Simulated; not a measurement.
# IrClO4, PBE0: a self-consistent calculation at fixed positions

Program: an electronic-structure code (development build), plane waves with its own PAW datasets. The cell is a known structure type with other elements put in, at an estimated volume. It was generated, and needn't be a real material.

## Input

Lengths are in Å, energies in eV and positions fractional. Keys for the starting density, mixing and convergence are left out.

```yaml
crystal:
  lattice:
    - [0.0, 3.369236, 3.369236]
    - [3.369236, 0.0, 3.369236]
    - [3.369236, 3.369236, 0.0]
  atoms:
    - { symbol: Ir, position: [0.5, 0.5, 0.5] }
    - { symbol: Cl, position: [0.0, 0.0, 0.0] }
    - { symbol: O, position: [0.127, 0.127, 0.127] }
    - { symbol: O, position: [0.619, 0.127, 0.127] }
    - { symbol: O, position: [0.127, 0.127, 0.619] }
    - { symbol: O, position: [0.127, 0.619, 0.127] }
kpoints:
  mp_grid: { grid: [3, 3, 3], shift: [0, 0, 0] }
magnetization:
  spin_polarized: false
scf:
  occupations: { method: fermi_dirac }
hamiltonian:
  pseudopotentials: { kind: paw }
  xc: pbe0
basis:
  ecutwfc: 420
```

## Result

The hybrid ran on the mesh above. Its free energy and density were then corrected to a 5×5×5 mesh, by adding the change that a PBE run showed between the two meshes.

- Free energy: -15264.3412 eV per cell, -2544.0569 eV per atom (its zero depends on the PAW datasets)
- Valence electrons: 48
- k-points at the start of the run: 4
- Spin: not polarised

Electrons near each atom are the smooth valence density's integral over a sphere (radii in Å: Ir 1.40, Cl 1.28, O 0.95). The spheres may overlap, only waves up to 11 Å⁻¹ are summed, and the values aren't ionic charges.

| Atom | Electrons |
|---|---|
| Ir 1 | 15.32 |
| Cl 2 | 10.17 |
| O 3 | 5.90 |
| O 4 | 5.90 |
| O 5 | 5.90 |
| O 6 | 5.90 |

Long-wave Fourier components of the smooth valence density, as its integral over the cell times exp(-iG·r), in electrons:

| h k l | d, Å | Re | Im |
|---|---|---|---|
| 0 0 1 | 3.890 | -1.24 | -7.34 |
| 0 1 0 | 3.890 | -1.24 | -7.34 |
| 1 0 0 | 3.890 | -1.24 | -7.34 |
| 1 1 1 | 3.890 | -1.24 | 7.34 |
| 0 1 1 | 3.369 | 14.1 | 0.00 |
| 1 0 1 | 3.369 | 14.1 | 0.00 |
| 1 1 0 | 3.369 | 14.1 | 0.00 |
| 0 1 -1 | 2.382 | 9.60 | 0.00 |
| 1 0 -1 | 2.382 | 9.60 | 0.00 |
| 1 1 2 | 2.382 | 9.60 | 0.00 |
| 1 2 1 | 2.382 | 9.60 | 0.00 |
| 1 -1 0 | 2.382 | 9.60 | 0.00 |
| 2 1 1 | 2.382 | 9.60 | 0.00 |
| 0 1 2 | 2.032 | -9.10 | -4.39 |

This state isn't known to be the ground state.
